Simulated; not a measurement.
# La3SIn, r2SCAN with spin-orbit coupling: a self-consistent calculation at fixed positions

Program: an electronic-structure code (development build), plane waves with its own PAW datasets. The cell is a known structure type with other elements put in, then strained and with its atoms displaced. It was generated, and needn't be a real material.

## Input

Lengths are in Å, energies in eV and positions fractional. Keys for the starting density, mixing and convergence are left out.

```yaml
crystal:
  lattice:
    - [5.291299, -0.011614, -0.021052]
    - [-0.011614, 5.31744, -0.031248]
    - [-0.021052, -0.031248, 5.191081]
  atoms:
    - { symbol: La, position: [0.515061, 0.467354, 0.969849] }
    - { symbol: La, position: [0.019889, 0.496855, 0.480149] }
    - { symbol: La, position: [0.432307, 0.023102, 0.495351] }
    - { symbol: S, position: [0.504868, 0.547694, 0.499739] }
    - { symbol: In, position: [0.988068, 0.993709, 0.955707] }
kpoints:
  mp_grid: { grid: [4, 4, 4], shift: [0.5, 0.0, 0.5] }
magnetization:
  noncollinear: true
  spin_orbit: true
scf:
  occupations: { method: fermi_dirac }
hamiltonian:
  pseudopotentials: { kind: paw_fr }
  xc: r2scan
basis:
  ecutwfc: 500
```

## Result

- Free energy: -25264.0006 eV per cell, -5052.8001 eV per atom (its zero depends on the PAW datasets)
- Energy extrapolated to zero smearing: -25263.9350 eV per cell
- Valence electrons: 52
- k-points at the start of the run: 32
- Spin: spinor wavefunctions, with every site's spin moment under 0.01 μB

Electrons near each atom are the smooth valence density's integral over a sphere (radii in Å: La 1.40, S 1.32, In 1.40). The spheres may overlap, only waves up to 11 Å⁻¹ are summed, and the values aren't ionic charges.

| Atom | Electrons |
|---|---|
| La 1 | 8.37 |
| La 2 | 8.35 |
| La 3 | 8.35 |
| S 4 | 5.93 |
| In 5 | 11.43 |

Long-wave Fourier components of the smooth valence density, as its integral over the cell times exp(-iG·r), in electrons:

| h k l | d, Å | Re | Im |
|---|---|---|---|
| 0 1 0 | 5.317 | -1.24 | -1.02 |
| 1 0 0 | 5.291 | -0.89 | -2.47 |
| 0 0 1 | 5.191 | -1.93 | 3.23 |
| 1 -1 0 | 3.759 | 7.78 | -2.45 |
| 1 1 0 | 3.742 | 7.12 | -0.43 |
| 0 1 -1 | 3.737 | 6.82 | -2.87 |
| 1 0 -1 | 3.720 | 6.90 | 3.04 |
| 0 1 1 | 3.692 | 6.94 | 1.06 |
| 1 0 1 | 3.691 | 6.06 | 4.82 |
| 1 1 -1 | 3.056 | 16.9 | -0.67 |
| 1 -1 1 | 3.048 | 16.1 | 3.39 |
| 1 -1 -1 | 3.041 | 15.7 | -3.49 |
| 1 1 1 | 3.015 | 16.1 | 6.22 |
| 0 2 0 | 2.659 | 17.5 | -0.12 |

This state isn't known to be the ground state.
